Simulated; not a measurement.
# O4N4Nb4, PBE: a self-consistent calculation at fixed positions

Program: an electronic-structure code (development build), plane waves with its own PAW datasets. The cell is strained, with displaced atoms. It was generated, and needn't be a real material.

## Input

Lengths are in Å, energies in eV and positions fractional. Keys for the starting density, mixing and convergence are left out.

```yaml
crystal:
  lattice:
    - [4.99911, 0.030731, 0.074388]
    - [0.031121, 5.13808, -0.135138]
    - [-0.851192, -0.142921, 4.998314]
  atoms:
    - { symbol: O, position: [0.058788, 0.330232, 0.336114] }
    - { symbol: O, position: [0.932081, 0.819973, 0.153596] }
    - { symbol: O, position: [0.939576, 0.667551, 0.634572] }
    - { symbol: O, position: [0.06736, 0.170147, 0.842769] }
    - { symbol: "N", position: [0.441741, 0.76055, 0.487076] }
    - { symbol: "N", position: [0.53743, 0.241952, 0.005175] }
    - { symbol: "N", position: [0.591722, 0.257685, 0.531919] }
    - { symbol: "N", position: [0.436718, 0.752654, 0.985076] }
    - { symbol: Nb, position: [0.27911, 0.057592, 0.195999] }
    - { symbol: Nb, position: [0.705767, 0.540302, 0.267524] }
    - { symbol: Nb, position: [0.727001, 0.940374, 0.792707] }
    - { symbol: Nb, position: [0.26464, 0.454739, 0.70924] }
kpoints:
  mp_grid: { grid: [4, 4, 4], shift: [0.0, 0.0, 0.5] }
magnetization:
  spin_polarized: false
scf:
  occupations: { method: fermi_dirac }
  lower_state_search: "off"
hamiltonian:
  pseudopotentials: { kind: paw }
  xc: pbe
basis:
  ecutwfc: 420
```

## Result

- Free energy: -22024.1809 eV per cell, -1835.3484 eV per atom (its zero depends on the PAW datasets)
- Energy extrapolated to zero smearing: -22024.1802 eV per cell
- Valence electrons: 96
- k-points at the start of the run: 32
- Spin: not polarised

Electrons near each atom are the smooth valence density's integral over a sphere (radii in Å: O 0.95, N 1.02, Nb 1.40). The spheres may overlap, only waves up to 11 Å⁻¹ are summed, and the values aren't ionic charges.

| Atom | Electrons |
|---|---|
| O 1 | 5.83 |
| O 2 | 5.78 |
| O 3 | 5.86 |
| O 4 | 5.83 |
| N 5 | 4.94 |
| N 6 | 5.10 |
| N 7 | 4.88 |
| N 8 | 5.06 |
| Nb 9 | 11.89 |
| Nb 10 | 11.80 |
| Nb 11 | 11.82 |
| Nb 12 | 11.81 |

Long-wave Fourier components of the smooth valence density, as its integral over the cell times exp(-iG·r), in electrons:

| h k l | d, Å | Re | Im |
|---|---|---|---|
| 0 1 0 | 5.132 | -0.60 | -0.05 |
| 0 0 1 | 5.005 | 2.02 | 0.20 |
| 1 0 0 | 4.941 | -3.10 | -0.05 |
| 1 0 -1 | 3.820 | -1.75 | -1.66 |
| 0 1 -1 | 3.684 | 13.3 | -1.16 |
| 1 1 0 | 3.565 | -10.7 | -0.46 |
| 1 -1 0 | 3.553 | 10.0 | 0.22 |
| 0 1 1 | 3.490 | 12.1 | 0.43 |
| 1 0 1 | 3.275 | -0.85 | -0.28 |
| 1 1 -1 | 3.131 | 23.9 | -0.48 |
| 1 -1 -1 | 3.002 | 26.4 | -0.55 |
| 1 -1 1 | 2.803 | -14.5 | -1.87 |
| 1 1 1 | 2.720 | -17.5 | -0.97 |
| 0 2 0 | 2.566 | -3.33 | 0.52 |

This state isn't known to be the ground state.
